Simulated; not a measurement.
# CuS2, a composed functional: a self-consistent calculation at fixed positions

Program: an electronic-structure code (development build), plane waves with its own PAW datasets. The cell is a known structure type with other elements put in, at an estimated volume. It was generated, and needn't be a real material.

## Input

Lengths are in Å, energies in eV and positions fractional. Keys for the starting density, mixing and convergence are left out.

```yaml
crystal:
  lattice:
    - [3.08774763, 0.0, 0.0]
    - [-1.54387381, 2.67406991, 0.0]
    - [-1.54387381, 0.89135631, 5.97764779]
  atoms:
    - { symbol: Cu, position: [0.0, 0.0, 0.0], spin: 1.0 }
    - { symbol: S, position: [0.2516, 0.7484, 0.7548] }
    - { symbol: S, position: [0.4151, 0.5849, 0.2453] }
kpoints:
  mp_grid: { grid: [4, 4, 2], shift: [0, 0, 0] }
magnetization:
  spin_polarized: true
scf:
  occupations: { method: fermi_dirac, width: 0.1328 }
hamiltonian:
  pseudopotentials: { kind: paw }
  xc:
    exchange: pbe
    correlation: pbe
    exx: { coeff: 0.247, omega: 0.271 }
basis:
  ecutwfc: 420
```

## Result

The hybrid ran on the mesh above. Its free energy and density were then corrected to a 7×7×3 mesh, by adding the change that a PBE run showed between the two meshes.

- Free energy: -8427.5007 eV per cell, -2809.1669 eV per atom (its zero depends on the PAW datasets)
- Valence electrons: 31
- k-points at the start of the run: 14
- Spin: collinear, with every site's spin moment under 0.01 μB

Electrons near each atom are the smooth valence density's integral over a sphere (radii in Å: Cu 1.40, S 1.32). The spheres may overlap, only waves up to 11 Å⁻¹ are summed, and the values aren't ionic charges.

| Atom | Electrons |
|---|---|
| Cu 1 | 19.24 |
| S 2 | 5.21 |
| S 3 | 5.18 |

Long-wave Fourier components of the smooth valence density, as its integral over the cell times exp(-iG·r), in electrons:

| h k l | d, Å | Re | Im |
|---|---|---|---|
| 0 0 1 | 5.978 | 17.8 | 0.00 |
| 0 0 2 | 2.989 | 9.43 | 0.00 |
| 1 0 0 | 2.645 | 12.0 | -2.97 |
| 1 -1 -1 | 2.645 | 12.0 | 2.97 |
| 0 1 0 | 2.645 | 12.0 | 2.97 |
| 1 0 -1 | 2.562 | 12.5 | -1.65 |
| 0 1 1 | 2.562 | 12.5 | 1.65 |
| 1 -1 0 | 2.562 | 12.5 | 1.65 |
| 0 1 -1 | 2.297 | 13.2 | -1.05 |
| 1 0 1 | 2.297 | 13.2 | 1.05 |
| 1 -1 -2 | 2.297 | 13.2 | -1.05 |
| 1 0 -2 | 2.144 | 12.9 | 1.51 |
| 0 1 2 | 2.144 | 12.9 | -1.51 |
| 1 -1 1 | 2.144 | 12.9 | -1.52 |

This state isn't known to be the ground state.
